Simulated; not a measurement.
# Sr4Cu2O6, PBE +U: a self-consistent calculation at fixed positions

Program: an electronic-structure code (development build), plane waves with its own PAW datasets. The cell matches entry 2002247 of the Crystallography Open Database, at 0.961 times its volume per atom.

## Input

Lengths are in Å, energies in eV and positions fractional. Keys for the starting density, mixing and convergence are left out.

```yaml
crystal:
  lattice:
    - [0.0, 0.0, 3.43940651]
    - [12.52200568, 0.0, 0.0]
    - [0.0, 3.86082016, 0.0]
  atoms:
    - { symbol: Sr, position: [0.0, 0.3524, 0.5] }
    - { symbol: Sr, position: [0.5, 0.8524, 0.0] }
    - { symbol: Sr, position: [0.0, 0.6476, 0.5] }
    - { symbol: Sr, position: [0.5, 0.1476, 0.0] }
    - { symbol: Cu, position: [0.0, 0.0, 0.5] }
    - { symbol: Cu, position: [0.5, 0.5, 0.0] }
    - { symbol: O, position: [0.0, 0.154, 0.5] }
    - { symbol: O, position: [0.5, 0.654, 0.0] }
    - { symbol: O, position: [0.0, 0.846, 0.5] }
    - { symbol: O, position: [0.5, 0.346, 0.0] }
    - { symbol: O, position: [0.0, 0.0, 0.0] }
    - { symbol: O, position: [0.5, 0.5, 0.5] }
kpoints:
  mp_grid: { grid: [5, 2, 5], shift: [0.0, 0.0, 0.5] }
magnetization:
  spin_polarized: true
scf:
  occupations: { method: fermi_dirac }
hamiltonian:
  pseudopotentials: { kind: paw }
  xc: pbe
  hubbard:
    projectors: all-electron-ortho-atomic
    sites: [{ species: Cu, l: d, u_eff: 6.27 }]
basis:
  ecutwfc: 420
```

## Result

- Free energy: -30839.0253 eV per cell, -2569.9188 eV per atom (its zero depends on the PAW datasets)
- Energy extrapolated to zero smearing: -30838.9947 eV per cell
- Valence electrons: 114
- k-points at the start of the run: 18
- Spin: collinear
- Total spin moment of the cell: about 0.4 μB

Electrons near each atom are the smooth valence density's integral over a sphere (radii in Å: Sr 1.40, Cu 1.40, O 0.95). The spheres may overlap, only waves up to 11 Å⁻¹ are summed, and the values aren't ionic charges. The spin moments are the program's own, from other spheres that don't overlap.

| Atom | Electrons | Spin moment, μB |
|---|---|---|
| Sr 1 | 8.20 | 0.00 |
| Sr 2 | 8.20 | 0.00 |
| Sr 3 | 8.20 | 0.00 |
| Sr 4 | 8.20 | 0.00 |
| Cu 5 | 19.34 | 0.11 |
| Cu 6 | 19.34 | 0.11 |
| O 7 | 5.66 | 0.02 |
| O 8 | 5.66 | 0.02 |
| O 9 | 5.66 | 0.02 |
| O 10 | 5.66 | 0.02 |
| O 11 | 5.70 | 0.03 |
| O 12 | 5.70 | 0.03 |

Long-wave Fourier components of the smooth valence density, as its integral over the cell times exp(-iG·r), in electrons:

| h k l | d, Å | Re | Im |
|---|---|---|---|
| 0 2 0 | 6.261 | 29.5 | 0.00 |
| 0 1 1 | 3.689 | -18.8 | 0.00 |
| 0 1 -1 | 3.689 | -18.8 | 0.00 |
| 1 1 0 | 3.317 | 38.3 | 0.00 |
| 1 -1 0 | 3.317 | 38.3 | 0.00 |
| 0 4 0 | 3.131 | 8.06 | 0.00 |
| 0 3 1 | 2.834 | -18.8 | 0.00 |
| 0 3 -1 | 2.834 | -18.8 | 0.00 |
| 1 3 0 | 2.654 | 34.4 | 0.00 |
| 1 -3 0 | 2.654 | 34.4 | 0.00 |
| 1 0 1 | 2.568 | -50.2 | 0.00 |
| 1 0 -1 | 2.568 | -50.2 | 0.00 |
| 1 2 1 | 2.376 | -9.07 | 0.00 |
| 1 2 -1 | 2.376 | -9.07 | 0.00 |

This state isn't known to be the ground state.
